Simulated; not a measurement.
# NbCrF6, PBE: a self-consistent calculation at fixed positions

Program: an electronic-structure code (development build), plane waves with its own PAW datasets. The cell is strained, with displaced atoms. It was generated, and needn't be a real material.

## Input

Lengths are in Å, energies in eV and positions fractional. Keys for the starting density, mixing and convergence are left out.

```yaml
crystal:
  lattice:
    - [0.065404, 5.597698, -0.027028]
    - [5.648509, 0.065404, -0.061773]
    - [2.904081, 2.85217, -4.195329]
  atoms:
    - { symbol: Nb, position: [0.012042, 0.996346, 0.989585] }
    - { symbol: Cr, position: [0.498936, 0.500854, 0.003595] }
    - { symbol: F, position: [0.251986, 0.251302, 0.992888] }
    - { symbol: F, position: [0.251157, 0.757745, 0.00058] }
    - { symbol: F, position: [0.746936, 0.755047, 0.008369] }
    - { symbol: F, position: [0.758834, 0.243562, 0.009592] }
    - { symbol: F, position: [0.222083, 0.223188, 0.56868] }
    - { symbol: F, position: [0.774348, 0.793031, 0.426536] }
kpoints:
  mp_grid: { grid: [4, 4, 4], shift: [0.0, 0.0, 0.0] }
magnetization:
  spin_polarized: true
scf:
  occupations: { method: fermi_dirac }
hamiltonian:
  pseudopotentials: { kind: paw }
  xc: pbe
basis:
  ecutwfc: 420
```

## Result

- Free energy: -12784.1491 eV per cell, -1598.0186 eV per atom (its zero depends on the PAW datasets)
- Energy extrapolated to zero smearing: -12784.1055 eV per cell
- Valence electrons: 69
- k-points at the start of the run: 36
- Spin: collinear
- Total spin moment of the cell: about 3.4 μB

Electrons near each atom are the smooth valence density's integral over a sphere (radii in Å: Nb 1.40, Cr 1.40, F 0.96). The spheres may overlap, only waves up to 11 Å⁻¹ are summed, and the values aren't ionic charges. The spin moments are the program's own, from other spheres that don't overlap.

| Atom | Electrons | Spin moment, μB |
|---|---|---|
| Nb 1 | 12.83 | -0.26 |
| Cr 2 | 13.25 | 3.14 |
| F 3 | 6.75 | -0.01 |
| F 4 | 6.81 | -0.02 |
| F 5 | 6.77 | -0.01 |
| F 6 | 6.77 | -0.01 |
| F 7 | 6.85 | 0.03 |
| F 8 | 6.80 | 0.03 |

Long-wave Fourier components of the smooth valence density, as its integral over the cell times exp(-iG·r), in electrons:

| h k l | d, Å | Re | Im |
|---|---|---|---|
| 0 1 1 | 4.717 | 1.72 | 0.92 |
| 1 0 1 | 4.660 | 2.52 | 0.12 |
| 0 1 0 | 4.621 | 1.34 | 0.11 |
| 1 0 0 | 4.620 | 0.02 | -0.69 |
| 0 0 1 | 4.150 | 33.3 | -0.31 |
| 1 1 1 | 4.021 | 31.5 | -1.00 |
| 1 -1 0 | 3.930 | 31.2 | 0.70 |
| 1 1 2 | 2.921 | 6.25 | -0.61 |
| 1 -1 -1 | 2.866 | 5.50 | -0.96 |
| 1 1 0 | 2.856 | 5.54 | -0.13 |
| 1 -1 1 | 2.841 | 6.14 | -0.20 |
| 0 2 1 | 2.823 | 4.66 | 0.38 |
| 2 0 1 | 2.798 | 4.60 | 0.74 |
| 0 1 2 | 2.506 | -8.02 | 1.40 |

This state isn't known to be the ground state.
